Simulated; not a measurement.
# SrVO3, PBE: a self-consistent calculation at fixed positions

Program: an electronic-structure code (development build), plane waves with its own PAW datasets. The cell is strained, with displaced atoms. It was generated, and needn't be a real material.

## Input

Lengths are in Å, energies in eV and positions fractional. Keys for the starting density, mixing and convergence are left out.

```yaml
crystal:
  lattice:
    - [3.939175, -0.051847, -0.071157]
    - [-0.051847, 3.808242, 0.185199]
    - [-0.071157, 0.185199, 3.936793]
  atoms:
    - { symbol: Sr, position: [0.454242, 0.506866, 0.478199] }
    - { symbol: V, position: [0.029764, 0.06077, 0.985156] }
    - { symbol: O, position: [0.523626, 0.991916, 0.984829] }
    - { symbol: O, position: [0.949178, 0.501134, 0.952441] }
    - { symbol: O, position: [0.052837, 0.016335, 0.535719] }
kpoints:
  mp_grid: { grid: [5, 5, 5], shift: [0.0, 0.0, 0.0] }
magnetization:
  spin_polarized: false
scf:
  occupations: { method: methfessel_paxton, width: 0.0219 }
  lower_state_search: "off"
hamiltonian:
  pseudopotentials: { kind: paw }
  xc: pbe
basis:
  ecutwfc: 420
```

## Result

- Free energy: -8163.9067 eV per cell, -1632.7813 eV per atom (its zero depends on the PAW datasets)
- Energy extrapolated to zero smearing: -8163.9067 eV per cell
- Valence electrons: 41
- k-points at the start of the run: 63
- Spin: not polarised

Electrons near each atom are the smooth valence density's integral over a sphere (radii in Å: Sr 1.40, V 1.40, O 0.95). The spheres may overlap, only waves up to 11 Å⁻¹ are summed, and the values aren't ionic charges.

| Atom | Electrons |
|---|---|
| Sr 1 | 8.13 |
| V 2 | 13.66 |
| O 3 | 5.69 |
| O 4 | 5.76 |
| O 5 | 5.74 |

Long-wave Fourier components of the smooth valence density, as its integral over the cell times exp(-iG·r), in electrons:

| h k l | d, Å | Re | Im |
|---|---|---|---|
| 1 0 0 | 3.936 | 8.23 | -2.85 |
| 0 0 1 | 3.921 | 8.53 | 3.22 |
| 0 1 0 | 3.795 | 7.98 | -3.54 |
| 0 1 1 | 2.866 | 8.01 | -1.08 |
| 1 0 -1 | 2.827 | 7.61 | 0.06 |
| 1 -1 0 | 2.766 | 7.52 | 1.43 |
| 1 0 1 | 2.732 | 7.00 | 5.91 |
| 1 1 0 | 2.699 | 5.95 | -5.81 |
| 0 1 -1 | 2.606 | 6.47 | -3.55 |
| 1 -1 -1 | 2.366 | -7.50 | 1.06 |
| 1 1 1 | 2.271 | -6.33 | -3.98 |
| 1 1 -1 | 2.179 | -7.92 | -2.88 |
| 1 -1 1 | 2.167 | -5.64 | 0.42 |
| 2 0 0 | 1.968 | 14.6 | -1.77 |

This state isn't known to be the ground state.
